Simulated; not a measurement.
# B2Os3Lu, HSE06: a self-consistent calculation at fixed positions

Program: an electronic-structure code (development build), plane waves with its own PAW datasets. The cell is strained, with displaced atoms. It was generated, and needn't be a real material.

## Input

Lengths are in Å, energies in eV and positions fractional. Keys for the starting density, mixing and convergence are left out.

```yaml
crystal:
  lattice:
    - [5.44256, -0.011803, -0.038724]
    - [-2.731502, 4.708056, 0.031716]
    - [-0.02175, 0.008013, 3.043228]
  atoms:
    - { symbol: B, position: [0.367015, 0.699116, 0.992871] }
    - { symbol: B, position: [0.689504, 0.350176, 0.998] }
    - { symbol: Os, position: [0.521461, 0.012599, 0.485419], spin: 2.0 }
    - { symbol: Os, position: [0.486608, 0.508213, 0.475988], spin: 2.0 }
    - { symbol: Os, position: [0.02427, 0.521547, 0.531561], spin: 2.0 }
    - { symbol: Lu, position: [0.001371, 0.979004, 0.02234] }
kpoints:
  mp_grid: { grid: [2, 2, 4], shift: [0, 0, 0] }
magnetization:
  spin_polarized: true
scf:
  occupations: { method: gaussian, width: 0.1151 }
hamiltonian:
  pseudopotentials: { kind: paw }
  xc: hse06
basis:
  ecutwfc: 420
```

## Result

The hybrid ran on the mesh above. Its free energy and density were then corrected to a 4×4×6 mesh, by adding the change that a PBE run showed between the two meshes.

- Free energy: -49203.7349 eV per cell, -8200.6225 eV per atom (its zero depends on the PAW datasets)
- Valence electrons: 79
- k-points at the start of the run: 12
- Spin: collinear, with every site's spin moment under 0.01 μB

Electrons near each atom are the smooth valence density's integral over a sphere (radii in Å: B 1.15, Os 1.40, Lu 1.40). The spheres may overlap, only waves up to 11 Å⁻¹ are summed, and the values aren't ionic charges.

| Atom | Electrons |
|---|---|
| B 1 | 3.58 |
| B 2 | 3.24 |
| Os 3 | 15.37 |
| Os 4 | 15.31 |
| Os 5 | 15.33 |
| Lu 6 | 22.95 |

Long-wave Fourier components of the smooth valence density, as its integral over the cell times exp(-iG·r), in electrons:

| h k l | d, Å | Re | Im |
|---|---|---|---|
| 1 -1 0 | 4.719 | 5.85 | -0.27 |
| 0 1 0 | 4.702 | 6.36 | 4.46 |
| 1 0 0 | 4.702 | 6.16 | -1.05 |
| 0 0 1 | 3.043 | -7.32 | -2.77 |
| 1 -2 0 | 2.721 | 9.60 | -4.85 |
| 2 -1 0 | 2.721 | 10.1 | -4.85 |
| 1 1 0 | 2.711 | 10.4 | 5.55 |
| 1 -1 -1 | 2.575 | 21.9 | 0.47 |
| 1 0 -1 | 2.566 | 21.6 | -0.32 |
| 0 1 1 | 2.561 | 21.6 | -1.85 |
| 0 1 -1 | 2.549 | 21.4 | 4.58 |
| 1 0 1 | 2.543 | 21.9 | 1.88 |
| 1 -1 1 | 2.540 | 21.3 | -7.74 |
| 2 -2 0 | 2.360 | 32.9 | -3.12 |

This state isn't known to be the ground state.
